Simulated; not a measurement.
# Ba8O7C, r2SCAN: a self-consistent calculation at fixed positions

Program: an electronic-structure code (development build), plane waves with its own PAW datasets. The cell is a crystal's, with a point defect. It was generated, and needn't be a real material.

## Input

Lengths are in Å, energies in eV and positions fractional. Keys for the starting density, mixing and convergence are left out.

```yaml
crystal:
  lattice:
    - [0.0, 5.50458919, 5.50458919]
    - [5.50458919, 0.0, 5.50458919]
    - [5.50458919, 5.50458919, 0.0]
  atoms:
    - { symbol: Ba, position: [0.0, 0.0, 0.0] }
    - { symbol: Ba, position: [0.0, 0.0, 0.5] }
    - { symbol: Ba, position: [0.0, 0.5, 0.0] }
    - { symbol: Ba, position: [0.0, 0.5, 0.5] }
    - { symbol: Ba, position: [0.5, 0.0, 0.0] }
    - { symbol: Ba, position: [0.5, 0.0, 0.5] }
    - { symbol: Ba, position: [0.5, 0.5, 0.0] }
    - { symbol: Ba, position: [0.5, 0.5, 0.5] }
    - { symbol: O, position: [0.25, 0.25, 0.25] }
    - { symbol: O, position: [0.25, 0.25, 0.75] }
    - { symbol: O, position: [0.25, 0.75, 0.25] }
    - { symbol: O, position: [0.25, 0.75, 0.75] }
    - { symbol: O, position: [0.75, 0.25, 0.25] }
    - { symbol: O, position: [0.75, 0.25, 0.75] }
    - { symbol: O, position: [0.75, 0.75, 0.25] }
    - { symbol: C, position: [0.75, 0.75, 0.75], spin: 2.0 }
kpoints:
  mp_grid: { grid: [3, 3, 3], shift: [0.0, 0.0, 0.0] }
magnetization:
  spin_polarized: true
scf:
  occupations: { method: gaussian, width: 0.0838 }
hamiltonian:
  pseudopotentials: { kind: paw }
  xc: r2scan
basis:
  ecutwfc: 500
```

## Result

- Free energy: -51964.6104 eV per cell, -3247.7882 eV per atom (its zero depends on the PAW datasets)
- Energy extrapolated to zero smearing: -51964.6104 eV per cell
- Valence electrons: 126
- k-points at the start of the run: 14 (the crystal's symmetry wasn't imposed)
- Spin: collinear
- Total spin moment of the cell: about 2.0 μB

Electrons near each atom are the smooth valence density's integral over a sphere (radii in Å: Ba 1.40, O 0.95, C 1.06). The spheres may overlap, only waves up to 11 Å⁻¹ are summed, and the values aren't ionic charges. The spin moments are the program's own, from other spheres that don't overlap.

| Atom | Electrons | Spin moment, μB |
|---|---|---|
| Ba 1 | 7.42 | 0.00 |
| Ba 2 | 7.44 | 0.03 |
| Ba 3 | 7.44 | 0.03 |
| Ba 4 | 7.44 | 0.03 |
| Ba 5 | 7.44 | 0.03 |
| Ba 6 | 7.44 | 0.03 |
| Ba 7 | 7.44 | 0.03 |
| Ba 8 | 7.42 | 0.00 |
| O 9 | 5.61 | 0.10 |
| O 10 | 5.63 | 0.00 |
| O 11 | 5.62 | 0.00 |
| O 12 | 5.63 | 0.00 |
| O 13 | 5.62 | 0.00 |
| O 14 | 5.63 | 0.00 |
| O 15 | 5.62 | 0.00 |
| C 16 | 3.50 | 1.32 |

Long-wave Fourier components of the smooth valence density, as its integral over the cell times exp(-iG·r), in electrons:

| h k l | d, Å | Re | Im |
|---|---|---|---|
| 0 0 1 | 6.356 | 0.00 | -2.17 |
| 0 1 0 | 6.356 | 0.00 | -2.10 |
| 1 0 0 | 6.356 | 0.00 | -2.10 |
| 1 1 1 | 6.356 | 0.00 | 2.10 |
| 0 1 1 | 5.505 | 2.16 | 0.00 |
| 1 0 1 | 5.505 | 2.16 | 0.00 |
| 1 1 0 | 5.505 | 2.16 | 0.00 |
| 0 1 -1 | 3.892 | -2.34 | 0.00 |
| 1 0 -1 | 3.892 | -2.34 | 0.00 |
| 1 1 2 | 3.892 | -2.34 | 0.00 |
| 1 2 1 | 3.892 | -2.11 | 0.00 |
| 1 -1 0 | 3.892 | -2.11 | 0.00 |
| 2 1 1 | 3.892 | -2.11 | 0.00 |
| 0 1 2 | 3.319 | 0.00 | 2.33 |

This state isn't known to be the ground state.
